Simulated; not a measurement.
# Ru2Sn8Ca2, PBE +U: a self-consistent calculation at fixed positions

Program: an electronic-structure code (development build), plane waves with its own PAW datasets. The cell is a known structure type with other elements put in, then strained and with its atoms displaced. It was generated, and needn't be a real material.

## Input

Lengths are in Å, energies in eV and positions fractional. Keys for the starting density, mixing and convergence are left out.

```yaml
crystal:
  lattice:
    - [4.316916, -0.075703, -0.010015]
    - [2.300789, -8.236818, 0.141816]
    - [0.016599, 0.129426, -7.574311]
  atoms:
    - { symbol: Ru, position: [0.77206, 0.452202, 0.754504] }
    - { symbol: Ru, position: [0.248511, 0.559006, 0.252361] }
    - { symbol: Sn, position: [0.936916, 0.166533, 0.758785] }
    - { symbol: Sn, position: [0.017903, 0.887556, 0.246096] }
    - { symbol: Sn, position: [0.512897, 0.994961, 0.993316] }
    - { symbol: Sn, position: [0.486011, 0.015011, 0.485929] }
    - { symbol: Ca, position: [0.123949, 0.782036, 0.751491] }
    - { symbol: Ca, position: [0.919456, 0.22071, 0.244373] }
    - { symbol: Sn, position: [0.331556, 0.351341, 0.957956] }
    - { symbol: Sn, position: [0.738768, 0.613684, 0.463069] }
    - { symbol: Sn, position: [0.698693, 0.642854, 0.066719] }
    - { symbol: Sn, position: [0.354162, 0.36649, 0.551543] }
kpoints:
  mp_grid: { grid: [4, 3, 3], shift: [0.5, 0.0, 0.5] }
magnetization:
  spin_polarized: false
scf:
  occupations: { method: gaussian, width: 0.018 }
  lower_state_search: "off"
hamiltonian:
  pseudopotentials: { kind: paw }
  xc: pbe
  hubbard:
    projectors: all-electron-ortho-atomic
    sites: [{ species: Ru, l: d, u_eff: 1.52 }]
basis:
  ecutwfc: 420
```

## Result

- Free energy: -63583.2965 eV per cell, -5298.6080 eV per atom (its zero depends on the PAW datasets)
- Energy extrapolated to zero smearing: -63583.2950 eV per cell
- Valence electrons: 164
- k-points at the start of the run: 18
- Spin: not polarised

Electrons near each atom are the smooth valence density's integral over a sphere (radii in Å: Ru 1.40, Sn 1.40, Ca 1.40). The spheres may overlap, only waves up to 11 Å⁻¹ are summed, and the values aren't ionic charges.

| Atom | Electrons |
|---|---|
| Ru 1 | 15.52 |
| Ru 2 | 15.32 |
| Sn 3 | 12.53 |
| Sn 4 | 12.41 |
| Sn 5 | 12.36 |
| Sn 6 | 12.31 |
| Ca 7 | 8.44 |
| Ca 8 | 8.56 |
| Sn 9 | 12.39 |
| Sn 10 | 12.41 |
| Sn 11 | 12.38 |
| Sn 12 | 12.41 |

Eigenvalues of the Hubbard occupation matrices (for one spin):

- Ru 1 4d: 0.72 0.76 0.77 0.85 0.85
- Ru 2 4d: 0.72 0.74 0.75 0.84 0.86

Long-wave Fourier components of the smooth valence density, as its integral over the cell times exp(-iG·r), in electrons:

| h k l | d, Å | Re | Im |
|---|---|---|---|
| 0 1 0 | 8.191 | -16.8 | -4.03 |
| 0 0 1 | 7.571 | 1.09 | -1.34 |
| 0 1 -1 | 5.660 | -18.3 | 3.82 |
| 0 1 1 | 5.465 | 24.3 | -2.29 |
| 1 1 0 | 4.209 | -5.05 | 0.56 |
| 1 0 0 | 4.137 | -3.10 | 3.95 |
| 0 2 0 | 4.096 | 18.1 | -1.34 |
| 0 0 2 | 3.785 | -5.49 | -0.07 |
| 1 1 -1 | 3.685 | -14.7 | -1.76 |
| 1 1 1 | 3.673 | 13.7 | 0.23 |
| 0 2 -1 | 3.656 | 7.82 | 8.91 |
| 1 0 1 | 3.652 | -9.67 | -1.05 |
| 1 0 -1 | 3.609 | 9.31 | 2.01 |
| 0 2 1 | 3.551 | -17.7 | -3.06 |

This state isn't known to be the ground state.
